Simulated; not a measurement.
# F6Rb2Th, r2SCAN: a self-consistent calculation at fixed positions

Program: an electronic-structure code (development build), plane waves with its own PAW datasets. The cell is strained, with displaced atoms. It was generated, and needn't be a real material.

## Input

Lengths are in Å, energies in eV and positions fractional. Keys for the starting density, mixing and convergence are left out.

```yaml
crystal:
  lattice:
    - [3.508137, 5.711163, 0.0075]
    - [-3.653845, 5.795288, -0.094875]
    - [0.05724, -0.028206, 3.729906]
  atoms:
    - { symbol: F, position: [0.198442, 0.812046, 0.441927] }
    - { symbol: F, position: [0.714754, 0.063439, 0.478356] }
    - { symbol: F, position: [0.030606, 0.175581, 0.543327] }
    - { symbol: Rb, position: [0.302838, 0.303004, 0.486433] }
    - { symbol: Rb, position: [0.661521, 0.698086, 0.490541] }
    - { symbol: F, position: [0.648806, 0.383413, 0.060376] }
    - { symbol: F, position: [0.364855, 0.969722, 0.971505] }
    - { symbol: F, position: [0.008597, 0.648583, 0.992798] }
    - { symbol: Th, position: [0.030675, 0.958666, 0.95063] }
kpoints:
  mp_grid: { grid: [3, 3, 5], shift: [0.0, 0.0, 0.0] }
magnetization:
  spin_polarized: false
scf:
  occupations: { method: gaussian, width: 0.0229 }
  lower_state_search: "off"
hamiltonian:
  pseudopotentials: { kind: paw }
  xc: r2scan
total_charge: 1
basis:
  ecutwfc: 500
```

## Result

- Free energy: -24677.1228 eV per cell, -2741.9025 eV per atom (its zero depends on the PAW datasets)
- Energy extrapolated to zero smearing: -24677.1178 eV per cell
- Valence electrons: 71
- k-points at the start of the run: 23
- Spin: not polarised

Electrons near each atom are the smooth valence density's integral over a sphere (radii in Å: F 0.96, Rb 1.40, Th 1.40). The spheres may overlap, only waves up to 11 Å⁻¹ are summed, and the values aren't ionic charges.

| Atom | Electrons |
|---|---|
| F 1 | 6.84 |
| F 2 | 6.62 |
| F 3 | 6.78 |
| Rb 4 | 7.50 |
| Rb 5 | 7.46 |
| F 6 | 6.49 |
| F 7 | 6.71 |
| F 8 | 6.72 |
| Th 9 | 8.59 |

Long-wave Fourier components of the smooth valence density, as its integral over the cell times exp(-iG·r), in electrons:

| h k l | d, Å | Re | Im |
|---|---|---|---|
| 0 1 0 | 6.144 | 12.9 | 1.99 |
| 1 0 0 | 6.013 | 7.68 | -3.43 |
| 1 1 0 | 5.752 | 7.22 | -2.35 |
| 0 0 1 | 3.728 | -5.32 | -1.33 |
| 1 -1 0 | 3.579 | 1.31 | -9.68 |
| 1 2 0 | 3.414 | 5.69 | -5.43 |
| 2 1 0 | 3.347 | 2.44 | 5.55 |
| 0 1 -1 | 3.235 | -5.21 | 2.28 |
| 1 0 1 | 3.193 | 2.59 | 3.36 |
| 1 1 -1 | 3.150 | -0.58 | 2.61 |
| 1 0 -1 | 3.145 | -0.86 | -3.44 |
| 0 1 1 | 3.142 | -3.83 | 8.37 |
| 1 1 1 | 3.108 | 3.86 | -2.74 |
| 0 2 0 | 3.072 | -2.50 | -0.23 |

This state isn't known to be the ground state.
